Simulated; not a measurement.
# Na2In6K4, r2SCAN: a self-consistent calculation at fixed positions

Program: an electronic-structure code (development build), plane waves with its own PAW datasets. The cell is a known structure type with other elements put in, then strained and with its atoms displaced. It was generated, and needn't be a real material.

## Input

Lengths are in Å, energies in eV and positions fractional. Keys for the starting density, mixing and convergence are left out.

```yaml
crystal:
  lattice:
    - [0.104725, -0.018167, 7.084482]
    - [6.951395, 0.133993, 0.104539]
    - [3.574606, 7.881941, -3.510445]
  atoms:
    - { symbol: Na, position: [0.256693, 0.968402, 0.045636] }
    - { symbol: Na, position: [0.758729, 0.968396, 0.006504] }
    - { symbol: In, position: [0.606906, 0.604076, 0.205878] }
    - { symbol: In, position: [0.388416, 0.38856, 0.763418] }
    - { symbol: In, position: [0.966689, 0.776224, 0.874472] }
    - { symbol: In, position: [0.07913, 0.163268, 0.171043] }
    - { symbol: In, position: [0.749278, 0.530516, 0.983182] }
    - { symbol: In, position: [0.298097, 0.484302, 0.030131] }
    - { symbol: K, position: [0.866382, 0.369714, 0.690473] }
    - { symbol: K, position: [0.208454, 0.577786, 0.354014] }
    - { symbol: K, position: [0.682274, 0.031243, 0.338805] }
    - { symbol: K, position: [0.30384, 0.950588, 0.640814] }
kpoints:
  mp_grid: { grid: [3, 3, 3], shift: [0.0, 0.0, 0.0] }
magnetization:
  spin_polarized: false
scf:
  occupations: { method: fermi_dirac, width: 0.0102 }
  lower_state_search: "off"
hamiltonian:
  pseudopotentials: { kind: paw }
  xc: r2scan
basis:
  ecutwfc: 500
```

## Result

- Free energy: -42817.7071 eV per cell, -3568.1423 eV per atom (its zero depends on the PAW datasets)
- Energy extrapolated to zero smearing: -42817.7058 eV per cell
- Valence electrons: 132
- k-points at the start of the run: 14
- Spin: not polarised

Electrons near each atom are the smooth valence density's integral over a sphere (radii in Å: Na 1.40, In 1.40, K 1.40). The spheres may overlap, only waves up to 11 Å⁻¹ are summed, and the values aren't ionic charges.

| Atom | Electrons |
|---|---|
| Na 1 | 8.46 |
| Na 2 | 8.41 |
| In 3 | 11.58 |
| In 4 | 11.42 |
| In 5 | 11.69 |
| In 6 | 11.51 |
| In 7 | 11.63 |
| In 8 | 11.66 |
| K 9 | 7.84 |
| K 10 | 7.86 |
| K 11 | 7.84 |
| K 12 | 7.83 |

Long-wave Fourier components of the smooth valence density, as its integral over the cell times exp(-iG·r), in electrons:

| h k l | d, Å | Re | Im |
|---|---|---|---|
| 0 0 1 | 7.801 | 41.2 | -4.82 |
| 1 0 -1 | 6.464 | 3.62 | 1.05 |
| 0 1 1 | 6.438 | -5.50 | 2.22 |
| 1 0 0 | 6.434 | 1.59 | -4.74 |
| 0 1 0 | 6.255 | -13.4 | 4.22 |
| 1 1 0 | 5.035 | 5.04 | -0.21 |
| 1 -1 -1 | 4.886 | 1.54 | 0.17 |
| 1 1 1 | 4.277 | -11.1 | -1.80 |
| 0 1 2 | 4.243 | -8.12 | 6.37 |
| 1 0 -2 | 4.204 | 16.9 | -2.38 |
| 1 -1 -2 | 4.201 | -9.04 | 1.76 |
| 1 1 -1 | 4.185 | 12.4 | 1.61 |
| 1 0 1 | 4.180 | 7.67 | 7.00 |
| 0 1 -1 | 4.088 | -7.54 | 11.8 |

This state isn't known to be the ground state.
